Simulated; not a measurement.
# Br4Bi2Mn, a composed functional: a self-consistent calculation at fixed positions

Program: an electronic-structure code (development build), plane waves with its own PAW datasets. The cell is a known structure type with other elements put in, at an estimated volume. It was generated, and needn't be a real material.

## Input

Lengths are in Å, energies in eV and positions fractional. Keys for the starting density, mixing and convergence are left out.

```yaml
crystal:
  lattice:
    - [0.0, 5.103989, 0.0]
    - [5.103989, 0.0, 0.0]
    - [2.551994, 2.551994, -8.156275]
  atoms:
    - { symbol: Br, position: [0.1546, 0.1546, 0.6908] }
    - { symbol: Br, position: [0.8454, 0.8454, 0.3092] }
    - { symbol: Bi, position: [0.3551, 0.3551, 0.2898] }
    - { symbol: Bi, position: [0.6449, 0.6449, 0.7102] }
    - { symbol: Br, position: [0.5, 0.0, 0.0] }
    - { symbol: Br, position: [0.0, 0.5, 0.0] }
    - { symbol: Mn, position: [0.0, 0.0, 0.0] }
kpoints:
  mp_grid: { grid: [4, 4, 3], shift: [0.5, 0.5, 0.0] }
magnetization:
  spin_polarized: false
scf:
  occupations: { method: fermi_dirac, width: 0.0138 }
  lower_state_search: "off"
hamiltonian:
  pseudopotentials: { kind: paw }
  xc: { exchange: pbe, correlation: pbe }
basis:
  ecutwfc: 420
```

## Result

- Free energy: -39822.9155 eV per cell, -5688.9879 eV per atom (its zero depends on the PAW datasets)
- Energy extrapolated to zero smearing: -39822.9109 eV per cell
- Valence electrons: 73
- k-points at the start of the run: 16
- Spin: not polarised

Electrons near each atom are the smooth valence density's integral over a sphere (radii in Å: Br 1.40, Bi 1.40, Mn 1.40). The spheres may overlap, only waves up to 11 Å⁻¹ are summed, and the values aren't ionic charges.

| Atom | Electrons |
|---|---|
| Br 1 | 6.00 |
| Br 2 | 6.00 |
| Bi 3 | 12.55 |
| Bi 4 | 12.55 |
| Br 5 | 6.05 |
| Br 6 | 6.05 |
| Mn 7 | 14.36 |

Long-wave Fourier components of the smooth valence density, as its integral over the cell times exp(-iG·r), in electrons:

| h k l | d, Å | Re | Im |
|---|---|---|---|
| 0 0 1 | 8.156 | 15.3 | 0.00 |
| 0 1 1 | 4.871 | 4.56 | 0.00 |
| 1 0 1 | 4.871 | 4.56 | 0.00 |
| 0 1 0 | 4.871 | 4.56 | 0.00 |
| 1 0 0 | 4.871 | 4.56 | 0.00 |
| 0 0 2 | 4.078 | -3.62 | 0.00 |
| 1 0 2 | 3.721 | 21.4 | 0.00 |
| 0 1 2 | 3.721 | 21.4 | 0.00 |
| 0 1 -1 | 3.721 | 21.3 | 0.00 |
| 1 0 -1 | 3.721 | 21.3 | 0.00 |
| 1 1 1 | 3.609 | 30.0 | 0.00 |
| 1 -1 0 | 3.609 | 30.0 | 0.00 |
| 1 -1 1 | 3.300 | -2.28 | 0.00 |
| 1 1 2 | 3.300 | -2.28 | 0.00 |

This state isn't known to be the ground state.
